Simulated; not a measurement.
# V2P2Na2O10, a composed functional: a self-consistent calculation at fixed positions

Program: an electronic-structure code (development build), plane waves with its own PAW datasets. The cell is strained, with displaced atoms. It was generated, and needn't be a real material.

## Input

Lengths are in Å, energies in eV and positions fractional. Keys for the starting density, mixing and convergence are left out.

```yaml
crystal:
  lattice:
    - [6.423217, -0.006444, -0.014665]
    - [-0.008354, 8.293512, 0.019556]
    - [-3.001892, 0.017883, 6.377289]
  atoms:
    - { symbol: V, position: [0.754282, 0.263222, 0.025684] }
    - { symbol: V, position: [0.212073, 0.770356, 0.938138] }
    - { symbol: P, position: [0.25483, 0.429405, 0.231209] }
    - { symbol: P, position: [0.747607, 0.945518, 0.752906] }
    - { symbol: Na, position: [0.26221, 0.40345, 0.709587] }
    - { symbol: Na, position: [0.755258, 0.911077, 0.283991] }
    - { symbol: O, position: [0.756683, 0.170074, 0.75445] }
    - { symbol: O, position: [0.229524, 0.681191, 0.260349] }
    - { symbol: O, position: [0.833085, 0.031228, 0.111446] }
    - { symbol: O, position: [0.133213, 0.558092, 0.868444] }
    - { symbol: O, position: [0.062094, 0.300598, 0.073649] }
    - { symbol: O, position: [0.941981, 0.832037, 0.922938] }
    - { symbol: O, position: [0.655711, 0.453462, 0.859671] }
    - { symbol: O, position: [0.363136, 0.952271, 0.133804] }
    - { symbol: O, position: [0.417349, 0.183865, 0.909652] }
    - { symbol: O, position: [0.569508, 0.680862, 0.110972] }
kpoints:
  mp_grid: { grid: [3, 2, 3], shift: [0.0, 0.5, 0.0] }
magnetization:
  spin_polarized: false
scf:
  occupations: { method: fermi_dirac }
  lower_state_search: "off"
hamiltonian:
  pseudopotentials: { kind: paw }
  xc: { exchange: pbe, correlation: lda }
basis:
  ecutwfc: 420
```

## Result

- Free energy: -16152.4660 eV per cell, -1009.5291 eV per atom (its zero depends on the PAW datasets)
- Energy extrapolated to zero smearing: -16152.2901 eV per cell
- Valence electrons: 114
- k-points at the start of the run: 9
- Spin: not polarised

Electrons near each atom are the smooth valence density's integral over a sphere (radii in Å: V 1.40, P 1.39, Na 1.40, O 0.95). The spheres may overlap, only waves up to 11 Å⁻¹ are summed, and the values aren't ionic charges.

| Atom | Electrons |
|---|---|
| V 1 | 12.59 |
| V 2 | 12.78 |
| P 3 | 4.69 |
| P 4 | 5.21 |
| Na 5 | 8.42 |
| Na 6 | 8.89 |
| O 7 | 5.53 |
| O 8 | 5.35 |
| O 9 | 5.55 |
| O 10 | 5.55 |
| O 11 | 5.74 |
| O 12 | 5.84 |
| O 13 | 5.44 |
| O 14 | 5.38 |
| O 15 | 5.39 |
| O 16 | 5.32 |

Long-wave Fourier components of the smooth valence density, as its integral over the cell times exp(-iG·r), in electrons:

| h k l | d, Å | Re | Im |
|---|---|---|---|
| 0 1 0 | 8.293 | 2.47 | -0.08 |
| 0 0 1 | 6.370 | 53.3 | 2.53 |
| 1 0 0 | 5.805 | 3.16 | 1.02 |
| 1 0 -1 | 5.664 | 0.78 | 0.10 |
| 0 1 1 | 5.064 | 14.3 | -13.5 |
| 0 1 -1 | 5.041 | -9.71 | 10.7 |
| 1 1 0 | 4.756 | 16.3 | 23.9 |
| 1 -1 0 | 4.755 | -14.9 | 17.5 |
| 1 -1 -1 | 4.686 | -29.8 | -4.04 |
| 1 1 -1 | 4.669 | 29.1 | -5.39 |
| 0 2 0 | 4.147 | -11.9 | 12.6 |
| 1 0 1 | 3.593 | 8.74 | 2.97 |
| 1 0 -2 | 3.493 | 0.61 | -2.07 |
| 0 2 1 | 3.483 | -17.4 | 0.13 |

This state isn't known to be the ground state.
